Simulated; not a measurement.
# I2Zn2O8H2, PBE: a self-consistent calculation at fixed positions

Program: an electronic-structure code (development build), plane waves with its own PAW datasets. The cell is a slab in vacuum. It was generated, and needn't be a real material.

## Input

Lengths are in Å, energies in eV and positions fractional. Keys for the starting density, mixing and convergence are left out.

```yaml
crystal:
  lattice:
    - [4.60643, 0.0, 0.0]
    - [-0.001619, 6.29068, 0.0]
    - [0.0, 0.0, 20.44826185]
  atoms:
    - { symbol: I, position: [0.776212, 0.639096, 0.60430059] }
    - { symbol: I, position: [0.776497, 0.154175, 0.39569941] }
    - { symbol: Zn, position: [0.285158, 0.885306, 0.49894801] }
    - { symbol: Zn, position: [0.289998, 0.382036, 0.49617293] }
    - { symbol: O, position: [0.985823, 0.651917, 0.53143987] }
    - { symbol: O, position: [0.980275, 0.14419, 0.47026161] }
    - { symbol: O, position: [0.546719, 0.43454, 0.58637357] }
    - { symbol: O, position: [0.541241, 0.933869, 0.41273412] }
    - { symbol: O, position: [0.00759, 0.427985, 0.58587876] }
    - { symbol: O, position: [0.009606, 0.916899, 0.41403808] }
    - { symbol: O, position: [0.450607, 0.149138, 0.54720471] }
    - { symbol: O, position: [0.451139, 0.64769, 0.45125764] }
    - { symbol: H, position: [0.53489, 0.128976, 0.58926009] }
    - { symbol: H, position: [0.543134, 0.641325, 0.41077318] }
kpoints:
  mp_grid: { grid: [4, 3, 1], shift: [0.0, 0.5, 0.0] }
magnetization:
  spin_polarized: false
scf:
  occupations: { method: fermi_dirac }
hamiltonian:
  pseudopotentials: { kind: paw }
  xc: pbe
basis:
  ecutwfc: 420
```

## Result

- Free energy: -26210.4748 eV per cell, -1872.1768 eV per atom (its zero depends on the PAW datasets)
- Energy extrapolated to zero smearing: -26210.3229 eV per cell
- Valence electrons: 108
- k-points at the start of the run: 7
- Spin: not polarised

Electrons near each atom are the smooth valence density's integral over a sphere (radii in Å: I 1.40, Zn 1.40, O 0.95, H 0.66). The spheres may overlap, only waves up to 11 Å⁻¹ are summed, and the values aren't ionic charges.

| Atom | Electrons |
|---|---|
| I 1 | 16.77 |
| I 2 | 16.17 |
| Zn 3 | 11.52 |
| Zn 4 | 11.42 |
| O 5 | 5.78 |
| O 6 | 5.76 |
| O 7 | 5.85 |
| O 8 | 5.74 |
| O 9 | 5.79 |
| O 10 | 5.65 |
| O 11 | 5.85 |
| O 12 | 5.88 |
| H 13 | 1.08 |
| H 14 | 1.14 |

Long-wave Fourier components of the smooth valence density, as its integral over the cell times exp(-iG·r), in electrons:

| h k l | d, Å | Re | Im |
|---|---|---|---|
| 0 0 1 | 20.448 | -95.5 | -0.41 |
| 0 0 2 | 10.224 | 63.7 | 0.74 |
| 0 0 3 | 6.816 | -25.6 | -0.95 |
| 0 1 0 | 6.291 | -0.91 | -0.50 |
| 0 1 1 | 6.013 | -6.48 | -19.3 |
| 0 1 -1 | 6.013 | 7.79 | 20.1 |
| 0 1 2 | 5.358 | 9.92 | 31.2 |
| 0 1 -2 | 5.358 | -9.95 | -31.5 |
| 0 0 4 | 5.112 | -4.66 | 1.07 |
| 0 1 3 | 4.623 | -7.56 | -30.8 |
| 0 1 -3 | 4.623 | 6.09 | 30.7 |
| 1 0 0 | 4.606 | -0.98 | 6.67 |
| 1 0 1 | 4.494 | 1.12 | -0.87 |
| 1 0 -1 | 4.494 | 1.85 | -1.30 |

This state isn't known to be the ground state.
